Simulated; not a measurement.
# K3AlF6, revPBE0: a self-consistent calculation at fixed positions

Program: an electronic-structure code (development build), plane waves with its own PAW datasets. The cell is a known structure type with other elements put in, at an estimated volume. It was generated, and needn't be a real material.

## Input

Lengths are in Å, energies in eV and positions fractional. Keys for the starting density, mixing and convergence are left out.

```yaml
crystal:
  lattice:
    - [0.0, 4.440724, 4.440724]
    - [4.440724, 0.0, 4.440724]
    - [4.440724, 4.440724, 0.0]
  atoms:
    - { symbol: K, position: [0.0, 0.0, 0.0] }
    - { symbol: K, position: [0.25, 0.25, 0.25] }
    - { symbol: K, position: [0.75, 0.75, 0.75] }
    - { symbol: Al, position: [0.5, 0.5, 0.5] }
    - { symbol: F, position: [0.2838, 0.2838, 0.7162] }
    - { symbol: F, position: [0.7162, 0.7162, 0.2838] }
    - { symbol: F, position: [0.7162, 0.2838, 0.2838] }
    - { symbol: F, position: [0.2838, 0.7162, 0.7162] }
    - { symbol: F, position: [0.2838, 0.7162, 0.2838] }
    - { symbol: F, position: [0.7162, 0.2838, 0.7162] }
kpoints:
  mp_grid: { grid: [2, 2, 2], shift: [0, 0, 0] }
magnetization:
  spin_polarized: false
scf:
  occupations: { method: fermi_dirac }
hamiltonian:
  pseudopotentials: { kind: paw }
  xc: revpbe0
basis:
  ecutwfc: 420
```

## Result

The hybrid ran on the mesh above. Its free energy and density were then corrected to a 4×4×4 mesh, by adding the change that a revPBE run showed between the two meshes.

- Free energy: -10034.4643 eV per cell, -1003.4464 eV per atom (its zero depends on the PAW datasets)
- Valence electrons: 72
- k-points at the start of the run: 3
- Spin: not polarised

Electrons near each atom are the smooth valence density's integral over a sphere (radii in Å: K 1.40, Al 1.40, F 0.96). The spheres may overlap, only waves up to 11 Å⁻¹ are summed, and the values aren't ionic charges.

| Atom | Electrons |
|---|---|
| K 1 | 7.92 |
| K 2 | 7.78 |
| K 3 | 7.78 |
| Al 4 | 3.20 |
| F 5 | 6.77 |
| F 6 | 6.77 |
| F 7 | 6.77 |
| F 8 | 6.77 |
| F 9 | 6.77 |
| F 10 | 6.77 |

Long-wave Fourier components of the smooth valence density, as its integral over the cell times exp(-iG·r), in electrons:

| h k l | d, Å | Re | Im |
|---|---|---|---|
| 0 0 1 | 5.128 | -2.70 | 0.00 |
| 0 1 0 | 5.128 | -2.70 | 0.00 |
| 1 0 0 | 5.128 | -2.70 | 0.00 |
| 1 1 1 | 5.128 | -2.70 | 0.00 |
| 0 1 1 | 4.441 | 8.64 | 0.00 |
| 1 0 1 | 4.441 | 8.64 | 0.00 |
| 1 1 0 | 4.441 | 8.64 | 0.00 |
| 0 1 -1 | 3.140 | 6.82 | 0.00 |
| 1 0 -1 | 3.140 | 6.82 | 0.00 |
| 1 1 2 | 3.140 | 6.82 | 0.00 |
| 1 2 1 | 3.140 | 6.82 | 0.00 |
| 1 -1 0 | 3.140 | 6.82 | 0.00 |
| 2 1 1 | 3.140 | 6.82 | 0.00 |
| 1 1 -1 | 2.678 | 6.21 | 0.00 |

This state isn't known to be the ground state.
